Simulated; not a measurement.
# Os2O4, a composed functional: a self-consistent calculation at fixed positions

Program: an electronic-structure code (development build), plane waves with its own PAW datasets. The cell matches entry 9007542 of the Crystallography Open Database, at 1.024 times its volume per atom.

## Input

Lengths are in Å, energies in eV and positions fractional. Keys for the starting density, mixing and convergence are left out.

```yaml
crystal:
  lattice:
    - [4.53633284, 0.0, 0.0]
    - [0.0, 4.53633284, 0.0]
    - [0.0, 0.0, 3.20939274]
  atoms:
    - { symbol: Os, position: [0.0, 0.0, 0.0] }
    - { symbol: Os, position: [0.5, 0.5, 0.5] }
    - { symbol: O, position: [0.3081, 0.3081, 0.0] }
    - { symbol: O, position: [0.1919, 0.8081, 0.5] }
    - { symbol: O, position: [0.6919, 0.6919, 0.0] }
    - { symbol: O, position: [0.8081, 0.1919, 0.5] }
kpoints:
  mp_grid: { grid: [4, 4, 6], shift: [0.5, 0.5, 0.0] }
magnetization:
  spin_polarized: false
scf:
  occupations: { method: fermi_dirac }
  lower_state_search: "off"
hamiltonian:
  pseudopotentials: { kind: paw }
  xc:
    exchange: { pbe: { weight: 1.0, kappa: 0.799, mu: 0.165 } }
    correlation: pbe
basis:
  ecutwfc: 420
```

## Result

- Free energy: -24850.4874 eV per cell, -4141.7479 eV per atom (its zero depends on the PAW datasets)
- Energy extrapolated to zero smearing: -24850.4284 eV per cell
- Valence electrons: 56
- k-points at the start of the run: 12
- Spin: not polarised

Electrons near each atom are the smooth valence density's integral over a sphere (radii in Å: Os 1.40, O 0.95). The spheres may overlap, only waves up to 11 Å⁻¹ are summed, and the values aren't ionic charges.

| Atom | Electrons |
|---|---|
| Os 1 | 15.32 |
| Os 2 | 15.32 |
| O 3 | 5.74 |
| O 4 | 5.74 |
| O 5 | 5.74 |
| O 6 | 5.74 |

Long-wave Fourier components of the smooth valence density, as its integral over the cell times exp(-iG·r), in electrons:

| h k l | d, Å | Re | Im |
|---|---|---|---|
| 1 1 0 | 3.208 | 21.3 | 0.00 |
| 1 -1 0 | 3.208 | 21.3 | 0.00 |
| 0 1 1 | 2.620 | 9.76 | 0.00 |
| 0 1 -1 | 2.620 | 9.76 | 0.00 |
| 1 0 1 | 2.620 | 9.76 | 0.00 |
| 1 0 -1 | 2.620 | 9.76 | 0.00 |
| 1 1 1 | 2.269 | -12.0 | 0.00 |
| 1 1 -1 | 2.269 | -12.0 | 0.00 |
| 1 -1 1 | 2.269 | 12.0 | 0.00 |
| 1 -1 -1 | 2.269 | 12.0 | 0.00 |
| 0 2 0 | 2.268 | 2.40 | 0.00 |
| 2 0 0 | 2.268 | 2.40 | 0.00 |
| 1 2 0 | 2.029 | 7.69 | 0.00 |
| 1 -2 0 | 2.029 | -7.69 | 0.00 |

This state isn't known to be the ground state.
